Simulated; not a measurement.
# Au4Cs4O4, PBE: a self-consistent calculation at fixed positions

Program: an electronic-structure code (development build), plane waves with its own PAW datasets. The cell matches entry 8101136 of the Crystallography Open Database, at 1.007 times its volume per atom.

## Input

Lengths are in Å, energies in eV and positions fractional. Keys for the starting density, mixing and convergence are left out.

```yaml
crystal:
  lattice:
    - [0.0, 0.0, 6.191513]
    - [5.093994, -5.093994, 3.095757]
    - [5.093994, 5.093994, -3.095757]
  atoms:
    - { symbol: Au, position: [0.1464, 0.0, 0.2928] }
    - { symbol: Au, position: [0.1464, 0.7072, 0.0] }
    - { symbol: Au, position: [0.8536, 1.0, 0.7072] }
    - { symbol: Au, position: [0.8536, 0.2928, 0.0] }
    - { symbol: Cs, position: [0.5, 0.7007, 0.7007] }
    - { symbol: Cs, position: [0.2007, 0.2993, 0.7007] }
    - { symbol: Cs, position: [0.5, 0.2993, 0.2993] }
    - { symbol: Cs, position: [0.7993, 0.7007, 0.2993] }
    - { symbol: O, position: [0.0, 0.292, 0.292] }
    - { symbol: O, position: [0.292, 0.708, 0.292] }
    - { symbol: O, position: [0.0, 0.708, 0.708] }
    - { symbol: O, position: [0.708, 0.292, 0.708] }
kpoints:
  mp_grid: { grid: [4, 3, 3], shift: [0.5, 0.5, 0.5] }
magnetization:
  spin_polarized: false
scf:
  occupations: { method: fermi_dirac }
  lower_state_search: "off"
hamiltonian:
  pseudopotentials: { kind: paw }
  xc: pbe
basis:
  ecutwfc: 420
```

## Result

- Free energy: -77550.1273 eV per cell, -6462.5106 eV per atom (its zero depends on the PAW datasets)
- Energy extrapolated to zero smearing: -77550.1273 eV per cell
- Valence electrons: 136
- k-points at the start of the run: 12
- Spin: not polarised

Electrons near each atom are the smooth valence density's integral over a sphere (radii in Å: Au 1.40, Cs 1.40, O 0.95). The spheres may overlap, only waves up to 11 Å⁻¹ are summed, and the values aren't ionic charges.

| Atom | Electrons |
|---|---|
| Au 1 | 17.86 |
| Au 2 | 17.86 |
| Au 3 | 17.86 |
| Au 4 | 17.86 |
| Cs 5 | 6.71 |
| Cs 6 | 6.71 |
| Cs 7 | 6.71 |
| Cs 8 | 6.71 |
| O 9 | 5.56 |
| O 10 | 5.56 |
| O 11 | 5.56 |
| O 12 | 5.56 |

Long-wave Fourier components of the smooth valence density, as the integral over the cell of the density times exp(-iG·r), in electrons:

| h k l | d, Å | Re | Im |
|---|---|---|---|
| 0 0 1 | 7.204 | 10.5 | 0.00 |
| 0 1 0 | 7.204 | 10.5 | 0.00 |
| 1 1 -1 | 5.291 | 38.9 | 0.00 |
| 1 0 0 | 5.291 | 38.9 | 0.00 |
| 1 0 -1 | 5.291 | 38.9 | 0.00 |
| 1 1 0 | 5.291 | 38.9 | 0.00 |
| 0 1 -1 | 5.094 | -13.3 | 0.00 |
| 0 1 1 | 5.094 | -13.3 | 0.00 |
| 1 0 1 | 3.670 | -10.5 | 0.00 |
| 1 0 -2 | 3.670 | -10.5 | 0.00 |
| 1 1 -2 | 3.670 | -10.5 | 0.00 |
| 1 -1 0 | 3.670 | -10.5 | 0.00 |
| 1 1 1 | 3.670 | -10.5 | 0.00 |
| 1 2 0 | 3.670 | -10.5 | 0.00 |

This state isn't known to be the ground state.
